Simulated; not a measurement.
# YGe2Pt2, PBE: a self-consistent calculation at fixed positions

Program: an electronic-structure code (development build), plane waves with its own PAW datasets. The cell is a known structure type with other elements put in, then strained and with its atoms displaced. It was generated, and needn't be a real material.

## Input

Lengths are in Å, energies in eV and positions fractional. Keys for the starting density, mixing and convergence are left out.

```yaml
crystal:
  lattice:
    - [0.046539, 4.329666, 0.0398]
    - [4.289872, 0.046539, 0.056943]
    - [2.10105, 2.141164, -5.045033]
  atoms:
    - { symbol: "Y", position: [0.00347, 0.008424, 0.001525] }
    - { symbol: Ge, position: [0.380137, 0.367959, 0.247555] }
    - { symbol: Ge, position: [0.623731, 0.638249, 0.751366] }
    - { symbol: Pt, position: [0.750463, 0.253263, 0.491829] }
    - { symbol: Pt, position: [0.242871, 0.74593, 0.506694] }
kpoints:
  mp_grid: { grid: [5, 5, 4], shift: [0.0, 0.5, 0.0] }
magnetization:
  spin_polarized: false
scf:
  occupations: { method: fermi_dirac }
  lower_state_search: "off"
hamiltonian:
  pseudopotentials: { kind: paw }
  xc: pbe
basis:
  ecutwfc: 420
```

## Result

- Free energy: -37488.6378 eV per cell, -7497.7276 eV per atom (its zero depends on the PAW datasets)
- Energy extrapolated to zero smearing: -37488.5867 eV per cell
- Valence electrons: 75
- k-points at the start of the run: 51
- Spin: not polarised

Electrons near each atom are the smooth valence density's integral over a sphere (radii in Å: Y 1.40, Ge 1.40, Pt 1.40). The spheres may overlap, only waves up to 11 Å⁻¹ are summed, and the values aren't ionic charges.

| Atom | Electrons |
|---|---|
| Y 1 | 8.74 |
| Ge 2 | 13.32 |
| Ge 3 | 13.31 |
| Pt 4 | 17.15 |
| Pt 5 | 17.15 |

Long-wave Fourier components of the smooth valence density, as the integral over the cell of the density times exp(-iG·r), in electrons:

| h k l | d, Å | Re | Im |
|---|---|---|---|
| 0 0 1 | 5.091 | -21.5 | -0.22 |
| 1 0 0 | 4.010 | -8.52 | 0.05 |
| 0 1 0 | 3.989 | -8.44 | -0.08 |
| 1 0 1 | 3.958 | -8.10 | -0.07 |
| 0 1 1 | 3.916 | -10.6 | -0.16 |
| 1 1 1 | 3.079 | 2.57 | -1.65 |
| 1 -1 0 | 3.014 | 2.58 | -0.10 |
| 0 1 -1 | 2.696 | 19.3 | -0.51 |
| 1 0 -1 | 2.695 | 15.5 | -0.27 |
| 1 1 0 | 2.672 | 23.0 | 0.15 |
| 1 0 2 | 2.648 | 15.6 | -0.29 |
| 0 1 2 | 2.628 | 17.1 | -0.45 |
| 1 -1 1 | 2.601 | 21.7 | 0.51 |
| 1 1 2 | 2.599 | 24.1 | 0.19 |

This state isn't known to be the ground state.
